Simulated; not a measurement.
# Mg2Se2, r2SCAN0: a self-consistent calculation at fixed positions

Program: an electronic-structure code (development build), plane waves with its own PAW datasets. The cell is a known structure type with other elements put in, then strained and with its atoms displaced. It was generated, and needn't be a real material.

## Input

Lengths are in Å, energies in eV and positions fractional. Keys for the starting density, mixing and convergence are left out.

```yaml
crystal:
  lattice:
    - [4.253196, 0.024947, -0.001698]
    - [-2.104993, 3.654049, 0.008125]
    - [-0.002766, 0.013685, 6.831875]
  atoms:
    - { symbol: Mg, position: [0.390123, 0.701844, 0.979662] }
    - { symbol: Mg, position: [0.689268, 0.308052, 0.498639] }
    - { symbol: Se, position: [0.289017, 0.589222, 0.356691] }
    - { symbol: Se, position: [0.698872, 0.351764, 0.875476] }
kpoints:
  mp_grid: { grid: [3, 3, 2], shift: [0, 0, 0] }
magnetization:
  spin_polarized: false
scf:
  occupations: { method: cold, width: 0.1477 }
hamiltonian:
  pseudopotentials: { kind: paw }
  xc: r2scan0
basis:
  ecutwfc: 500
```

## Result

The hybrid ran on the mesh above. Its free energy and density were then corrected to a 5×5×3 mesh, by adding the change that an r2SCAN run showed between the two meshes.

- Free energy: -14813.0827 eV per cell, -3703.2707 eV per atom (its zero depends on the PAW datasets)
- Valence electrons: 52
- k-points at the start of the run: 10
- Spin: not polarised

Electrons near each atom are the smooth valence density's integral over a sphere (radii in Å: Mg 1.40, Se 1.40). The spheres may overlap, only waves up to 11 Å⁻¹ are summed, and the values aren't ionic charges.

| Atom | Electrons |
|---|---|
| Mg 1 | 8.99 |
| Mg 2 | 8.93 |
| Se 3 | 15.17 |
| Se 4 | 15.23 |

Long-wave Fourier components of the smooth valence density, as its integral over the cell times exp(-iG·r), in electrons:

| h k l | d, Å | Re | Im |
|---|---|---|---|
| 0 0 1 | 6.832 | 1.21 | -0.13 |
| 1 0 0 | 3.698 | -15.6 | 1.93 |
| 0 1 0 | 3.666 | -22.8 | -3.21 |
| 1 -1 0 | 3.660 | -19.4 | 3.48 |
| 0 0 2 | 3.416 | 11.9 | 25.5 |
| 1 0 1 | 3.254 | -19.6 | 2.28 |
| 1 0 -1 | 3.250 | 12.1 | 4.46 |
| 0 1 1 | 3.236 | 12.0 | 5.83 |
| 1 -1 -1 | 3.230 | -14.2 | 0.30 |
| 0 1 -1 | 3.225 | -8.71 | 0.79 |
| 1 -1 1 | 3.223 | 14.4 | -4.01 |
| 1 0 2 | 2.511 | -5.94 | -2.40 |
| 1 0 -2 | 2.508 | -7.68 | 10.7 |
| 0 1 2 | 2.504 | -1.19 | -15.3 |

This state isn't known to be the ground state.
